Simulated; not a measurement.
# C3SF3H5, a composed functional: a self-consistent calculation at fixed positions

Program: an electronic-structure code (development build), plane waves with its own PAW datasets. The system is an isolated atom, molecule or cluster in a periodic box.

## Input

Lengths are in Å, energies in eV and positions fractional. Keys for the starting density, mixing and convergence are left out.

```yaml
crystal:
  lattice:
    - [10.495885, 0.0, 0.0]
    - [0.0, 11.730092, 0.0]
    - [0.0, 0.0, 11.590635]
  atoms:
    - { symbol: C, position: [0.528182128, 0.592526538, 0.573287536] }
    - { symbol: C, position: [0.464016931, 0.543786782, 0.459892993] }
    - { symbol: C, position: [0.526450447, 0.43773304, 0.414607223] }
    - { symbol: S, position: [0.496552448, 0.322963129, 0.507071498] }
    - { symbol: F, position: [0.46990212, 0.534801585, 0.673151015] }
    - { symbol: H, position: [0.621810606, 0.571024529, 0.567919452] }
    - { symbol: H, position: [0.504822968, 0.677036871, 0.586001508] }
    - { symbol: H, position: [0.360940245, 0.522138007, 0.479663172] }
    - { symbol: H, position: [0.453240193, 0.616509303, 0.396665556] }
    - { symbol: H, position: [0.488212399, 0.428708838, 0.326848985] }
    - { symbol: F, position: [0.639059755, 0.468013577, 0.400548551] }
    - { symbol: F, position: [0.611914518, 0.353480056, 0.597916722] }
kpoints:
  mp_grid: { grid: [1, 1, 1], shift: [0.0, 0.0, 0.0] }
magnetization:
  spin_polarized: false
scf:
  occupations: { method: gaussian, width: 0.0802 }
  lower_state_search: "off"
hamiltonian:
  pseudopotentials: { kind: paw }
  xc:
    exchange: { pbe: { weight: 1.0, kappa: 0.69, mu: 0.2344 } }
    correlation: lyp
basis:
  ecutwfc: 420
```

## Result

- Free energy: -4164.3066 eV per cell, -347.0255 eV per atom (its zero depends on the PAW datasets)
- Energy extrapolated to zero smearing: -4164.3066 eV per cell
- Valence electrons: 44
- k-points at the start of the run: 1
- Spin: not polarised

Electrons near each atom are the smooth valence density's integral over a sphere (radii in Å: C 1.06, S 1.32, F 0.96, H 0.66). The spheres may overlap, only waves up to 11 Å⁻¹ are summed, and the values aren't ionic charges.

| Atom | Electrons |
|---|---|
| C 1 | 4.66 |
| C 2 | 4.58 |
| C 3 | 5.47 |
| S 4 | 5.97 |
| F 5 | 6.72 |
| H 6 | 0.98 |
| H 7 | 0.96 |
| H 8 | 0.83 |
| H 9 | 0.83 |
| H 10 | 0.88 |
| F 11 | 6.99 |
| F 12 | 6.72 |

Long-wave Fourier components of the smooth valence density, as its integral over the cell times exp(-iG·r), in electrons:

| h k l | d, Å | Re | Im |
|---|---|---|---|
| 0 1 0 | 11.730 | -34.4 | -7.18 |
| 0 0 1 | 11.591 | -34.3 | 4.61 |
| 1 0 0 | 10.496 | -37.2 | 8.38 |
| 0 1 1 | 8.245 | 25.5 | 3.89 |
| 0 1 -1 | 8.245 | 26.8 | 9.20 |
| 1 1 0 | 7.822 | 33.8 | -1.05 |
| 1 -1 0 | 7.822 | 24.2 | -11.6 |
| 1 0 1 | 7.780 | 29.8 | -11.9 |
| 1 0 -1 | 7.780 | 27.9 | -2.14 |
| 1 1 1 | 6.484 | -26.4 | 4.76 |
| 1 1 -1 | 6.484 | -24.6 | -4.02 |
| 1 -1 1 | 6.484 | -21.0 | 12.6 |
| 1 -1 -1 | 6.484 | -15.1 | 8.10 |
| 0 2 0 | 5.865 | 15.6 | 5.42 |

This state isn't known to be the ground state.
